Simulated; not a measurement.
# Ba4Ce4H2, a composed functional: a self-consistent calculation at fixed positions

Program: an electronic-structure code (development build), plane waves with its own PAW datasets. The cell is a known structure type with other elements put in, then strained and with its atoms displaced. It was generated, and needn't be a real material.

## Input

Lengths are in Å, energies in eV and positions fractional. Keys for the starting density, mixing and convergence are left out.

```yaml
crystal:
  lattice:
    - [0.063323, 0.042263, 6.562899]
    - [6.847309, -3.566049, 3.324086]
    - [6.715571, 3.432768, -3.194372]
  atoms:
    - { symbol: Ba, position: [0.29702, 0.059236, 0.672383] }
    - { symbol: Ba, position: [0.687775, 0.943518, 0.324758] }
    - { symbol: Ba, position: [0.191975, 0.670676, 0.054314] }
    - { symbol: Ba, position: [0.802054, 0.333501, 0.948291] }
    - { symbol: Ce, position: [0.298755, 0.813783, 0.398885] }
    - { symbol: Ce, position: [0.693592, 0.200752, 0.583022] }
    - { symbol: Ce, position: [0.200612, 0.403397, 0.806076] }
    - { symbol: Ce, position: [0.800299, 0.589057, 0.192706] }
    - { symbol: H, position: [0.252252, 0.495216, 0.49999] }
    - { symbol: H, position: [0.757145, 0.494493, 0.500717] }
kpoints:
  mp_grid: { grid: [4, 3, 3], shift: [0.5, 0.5, 0.5] }
magnetization:
  spin_polarized: false
scf:
  occupations: { method: fermi_dirac }
  lower_state_search: standard
hamiltonian:
  pseudopotentials: { kind: paw }
  xc: { exchange: r2scan, correlation: pbesol }
basis:
  ecutwfc: 500
```

## Result

- Free energy: -50324.5616 eV per cell, -5032.4562 eV per atom (its zero depends on the PAW datasets)
- Energy extrapolated to zero smearing: -50323.9945 eV per cell
- Valence electrons: 90
- k-points at the start of the run: 18
- Spin: not polarised

Electrons near each atom are the smooth valence density's integral over a sphere (radii in Å: Ba 1.40, Ce 1.40, H 0.66). The spheres may overlap, only waves up to 11 Å⁻¹ are summed, and the values aren't ionic charges.

| Atom | Electrons |
|---|---|
| Ba 1 | 7.50 |
| Ba 2 | 7.50 |
| Ba 3 | 7.50 |
| Ba 4 | 7.50 |
| Ce 5 | 9.40 |
| Ce 6 | 9.39 |
| Ce 7 | 9.41 |
| Ce 8 | 9.41 |
| H 9 | 0.60 |
| H 10 | 0.60 |

Long-wave Fourier components of the smooth valence density, as its integral over the cell times exp(-iG·r), in electrons:

| h k l | d, Å | Re | Im |
|---|---|---|---|
| 0 1 1 | 6.779 | 5.94 | 0.29 |
| 0 1 0 | 6.299 | -4.27 | -0.77 |
| 0 0 1 | 6.198 | -3.66 | -1.05 |
| 1 1 0 | 5.952 | -0.08 | -0.94 |
| 1 0 -1 | 5.862 | -0.73 | -0.53 |
| 1 0 0 | 4.831 | -0.19 | -0.26 |
| 1 1 -1 | 4.769 | 0.16 | 0.39 |
| 1 2 0 | 3.952 | 5.54 | -0.39 |
| 1 1 1 | 3.936 | -5.59 | -0.27 |
| 1 -1 -1 | 3.933 | 5.14 | -1.12 |
| 1 0 -2 | 3.851 | -5.66 | 1.87 |
| 0 2 1 | 3.838 | -3.21 | -0.80 |
| 0 1 2 | 3.770 | -4.51 | -0.39 |
| 1 2 1 | 3.756 | -0.47 | 0.77 |

This state isn't known to be the ground state.
